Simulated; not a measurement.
# Gd2S4, r2SCAN +U: a self-consistent calculation at fixed positions

Program: an electronic-structure code (development build), plane waves with its own PAW datasets. The cell is a slab in vacuum. It was generated, and needn't be a real material.

## Input

Lengths are in Å, energies in eV and positions fractional. Keys for the starting density, mixing and convergence are left out.

```yaml
crystal:
  lattice:
    - [5.564163, 0.0, 0.0]
    - [2.827784, 4.89292, 0.0]
    - [0.0, 0.0, 19.88910348]
  atoms:
    - { symbol: Gd, position: [0.170757, 0.158079, 0.5299429], spin: 7.0 }
    - { symbol: Gd, position: [0.521896, 0.513447, 0.57263031], spin: -7.0 }
    - { symbol: S, position: [0.700582, 0.708044, 0.42736969] }
    - { symbol: S, position: [0.153109, 0.709156, 0.44493918] }
    - { symbol: S, position: [0.87422, 0.798129, 0.55019677] }
    - { symbol: S, position: [0.676997, 0.198306, 0.42747047] }
kpoints:
  mp_grid: { grid: [4, 4, 1], shift: [0.5, 0.5, 0.0] }
magnetization:
  spin_polarized: true
scf:
  occupations: { method: fermi_dirac, width: 0.0111 }
hamiltonian:
  pseudopotentials: { kind: paw }
  xc: r2scan
  hubbard:
    projectors: all-electron-ortho-atomic
    sites: [{ species: Gd, l: f, u_eff: 6.31 }]
efield:
  axis: 3
  dipole_correction: true
basis:
  ecutwfc: 500
```

## Result

- Free energy: -22314.4421 eV per cell, -3719.0737 eV per atom (its zero depends on the PAW datasets)
- Energy extrapolated to zero smearing: -22314.4413 eV per cell
- Valence electrons: 60
- k-points at the start of the run: 8
- Spin: collinear
- Total spin moment of the cell: about -15.5 μB

Electrons near each atom are the smooth valence density's integral over a sphere (radii in Å: Gd 1.40, S 1.32). The spheres may overlap, only waves up to 11 Å⁻¹ are summed, and the values aren't ionic charges. The spin moments are the program's own, from other spheres that don't overlap.

| Atom | Electrons | Spin moment, μB |
|---|---|---|
| Gd 1 | 15.58 | -7.57 |
| Gd 2 | 15.63 | -7.61 |
| S 3 | 4.99 | 0.28 |
| S 4 | 5.07 | 0.19 |
| S 5 | 5.17 | 0.33 |
| S 6 | 4.98 | 0.03 |

Long-wave Fourier components of the smooth valence density, as the integral over the cell of the density times exp(-iG·r), in electrons:

| h k l | d, Å | Re | Im |
|---|---|---|---|
| 0 0 1 | 19.889 | -55.0 | 5.65 |
| 0 0 2 | 9.945 | 41.5 | -10.4 |
| 0 0 3 | 6.630 | -23.8 | 13.6 |
| 0 0 4 | 4.972 | 6.68 | -15.0 |
| 0 1 0 | 4.893 | -5.71 | -1.98 |
| 1 1 0 | 4.856 | 7.12 | -7.44 |
| 1 0 0 | 4.817 | -4.76 | -2.63 |
| 0 1 1 | 4.751 | 6.21 | -1.44 |
| 0 1 -1 | 4.751 | 2.72 | 6.22 |
| 1 1 1 | 4.718 | -2.07 | 10.6 |
| 1 1 -1 | 4.718 | -9.58 | 4.10 |
| 1 0 1 | 4.682 | 6.22 | 0.31 |
| 1 0 -1 | 4.682 | 0.72 | 6.46 |
| 0 1 2 | 4.390 | -4.46 | 3.00 |

This state isn't known to be the ground state.
